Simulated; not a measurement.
# Tb2Eu2As2O2, PBE: a self-consistent calculation at fixed positions

Program: an electronic-structure code (development build), plane waves with its own PAW datasets. The cell is a known structure type with other elements put in, at an estimated volume. It was generated, and needn't be a real material.

## Input

Lengths are in Å, energies in eV and positions fractional. Keys for the starting density, mixing and convergence are left out.

```yaml
crystal:
  lattice:
    - [4.43935439, 0.0, 0.0]
    - [0.0, 4.43935439, 0.0]
    - [0.0, 0.0, 8.90100764]
  atoms:
    - { symbol: Tb, position: [0.25, 0.25, 0.13338], spin: 6.0 }
    - { symbol: Tb, position: [0.75, 0.75, 0.86662], spin: 6.0 }
    - { symbol: Eu, position: [0.75, 0.25, 0.5], spin: 7.0 }
    - { symbol: Eu, position: [0.25, 0.75, 0.5], spin: 7.0 }
    - { symbol: As, position: [0.25, 0.25, 0.6664] }
    - { symbol: As, position: [0.75, 0.75, 0.3336] }
    - { symbol: O, position: [0.75, 0.25, 0.0] }
    - { symbol: O, position: [0.25, 0.75, 0.0] }
kpoints:
  mp_grid: { grid: [4, 4, 2], shift: [0.5, 0.5, 0.5] }
magnetization:
  spin_polarized: true
scf:
  occupations: { method: fermi_dirac }
hamiltonian:
  pseudopotentials: { kind: paw }
  xc: pbe
basis:
  ecutwfc: 420
```

## Result

- Free energy: -48274.3138 eV per cell, -6034.2892 eV per atom (its zero depends on the PAW datasets)
- Energy extrapolated to zero smearing: -48274.0548 eV per cell
- Valence electrons: 114
- k-points at the start of the run: 16 (the crystal's symmetry wasn't imposed)
- Spin: collinear
- Total spin moment of the cell: about 25.7 μB

Electrons near each atom are the smooth valence density's integral over a sphere (radii in Å: Tb 1.40, Eu 1.40, As 1.40, O 0.95). The spheres may overlap, only waves up to 11 Å⁻¹ are summed, and the values aren't ionic charges. The spin moments are the program's own, from other spheres that don't overlap.

| Atom | Electrons | Spin moment, μB |
|---|---|---|
| Tb 1 | 16.52 | 5.80 |
| Tb 2 | 16.52 | 5.80 |
| Eu 3 | 15.19 | 6.50 |
| Eu 4 | 15.19 | 6.50 |
| As 5 | 14.40 | -0.09 |
| As 6 | 14.40 | -0.09 |
| O 7 | 5.55 | 0.02 |
| O 8 | 5.55 | 0.02 |

Long-wave Fourier components of the smooth valence density, as its integral over the cell times exp(-iG·r), in electrons:

| h k l | d, Å | Re | Im |
|---|---|---|---|
| 0 0 1 | 8.901 | -10.4 | 0.00 |
| 0 0 2 | 4.450 | 21.0 | 0.00 |
| 0 1 1 | 3.973 | 0.14 | 0.00 |
| 0 1 -1 | 3.973 | -0.14 | 0.00 |
| 1 0 1 | 3.973 | 0.13 | 0.00 |
| 1 0 -1 | 3.973 | -0.13 | 0.00 |
| 0 1 2 | 3.143 | -41.9 | 0.00 |
| 0 1 -2 | 3.143 | 41.9 | 0.00 |
| 1 0 2 | 3.143 | -41.9 | 0.00 |
| 1 0 -2 | 3.143 | 41.9 | 0.00 |
| 1 1 0 | 3.139 | -15.0 | 0.00 |
| 1 -1 0 | 3.139 | 15.0 | 0.00 |
| 0 0 3 | 2.967 | -8.60 | 0.00 |
| 1 1 1 | 2.960 | -15.2 | 0.00 |

This state isn't known to be the ground state. An open f shell has many self-consistent states, and a run often ends in a higher one.
